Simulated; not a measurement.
# Fe6As3, PBE: a self-consistent calculation at fixed positions

Program: an electronic-structure code (development build), plane waves with its own PAW datasets. The cell is a known structure type with other elements put in, then strained and with its atoms displaced. It was generated, and needn't be a real material.

## Input

Lengths are in Å, energies in eV and positions fractional. Keys for the starting density, mixing and convergence are left out.

```yaml
crystal:
  lattice:
    - [2.942902, 5.134117, 0.017844]
    - [-2.932189, 5.127932, -0.002791]
    - [0.012068, 0.005083, 3.466544]
  atoms:
    - { symbol: Fe, position: [0.254255, 0.742055, 0.975664] }
    - { symbol: Fe, position: [0.757661, 0.000909, 0.991232] }
    - { symbol: Fe, position: [0.019818, 0.249387, 0.961859] }
    - { symbol: Fe, position: [0.594247, 0.403844, 0.517996] }
    - { symbol: Fe, position: [0.419775, 0.003817, 0.481187] }
    - { symbol: Fe, position: [0.00573, 0.586193, 0.458618] }
    - { symbol: As, position: [0.332643, 0.31054, 0.030998] }
    - { symbol: As, position: [0.681925, 0.664676, 0.962794] }
    - { symbol: As, position: [0.974651, 0.012654, 0.484144] }
kpoints:
  mp_grid: { grid: [4, 4, 5], shift: [0.0, 0.5, 0.5] }
magnetization:
  spin_polarized: false
scf:
  occupations: { method: fermi_dirac }
  lower_state_search: "off"
hamiltonian:
  pseudopotentials: { kind: paw }
  xc: pbe
basis:
  ecutwfc: 420
```

## Result

- Free energy: -41449.7224 eV per cell, -4605.5247 eV per atom (its zero depends on the PAW datasets)
- Energy extrapolated to zero smearing: -41449.4713 eV per cell
- Valence electrons: 141
- k-points at the start of the run: 40
- Spin: not polarised

Electrons near each atom are the smooth valence density's integral over a sphere (radii in Å: Fe 1.40, As 1.40). The spheres may overlap, only waves up to 11 Å⁻¹ are summed, and the values aren't ionic charges.

| Atom | Electrons |
|---|---|
| Fe 1 | 16.26 |
| Fe 2 | 16.79 |
| Fe 3 | 16.72 |
| Fe 4 | 15.99 |
| Fe 5 | 16.04 |
| Fe 6 | 16.06 |
| As 7 | 15.11 |
| As 8 | 14.82 |
| As 9 | 15.19 |

Long-wave Fourier components of the smooth valence density, as its integral over the cell times exp(-iG·r), in electrons:

| h k l | d, Å | Re | Im |
|---|---|---|---|
| 1 1 0 | 5.131 | 0.44 | 2.31 |
| 1 0 0 | 5.103 | 5.35 | 1.35 |
| 0 1 0 | 5.094 | 5.36 | -3.10 |
| 0 0 1 | 3.466 | 10.7 | 1.60 |
| 2 1 0 | 2.959 | 2.51 | 3.11 |
| 1 2 0 | 2.953 | 3.30 | 4.46 |
| 1 -1 0 | 2.938 | 4.26 | 1.66 |
| 1 0 1 | 2.878 | -2.70 | -4.03 |
| 1 1 1 | 2.876 | 3.43 | 3.87 |
| 0 1 -1 | 2.872 | 0.50 | 1.93 |
| 1 1 -1 | 2.869 | -9.32 | -6.57 |
| 0 1 1 | 2.860 | -0.76 | 0.36 |
| 1 0 -1 | 2.857 | 4.47 | -1.79 |
| 2 2 0 | 2.566 | 14.2 | 4.49 |

This state isn't known to be the ground state.
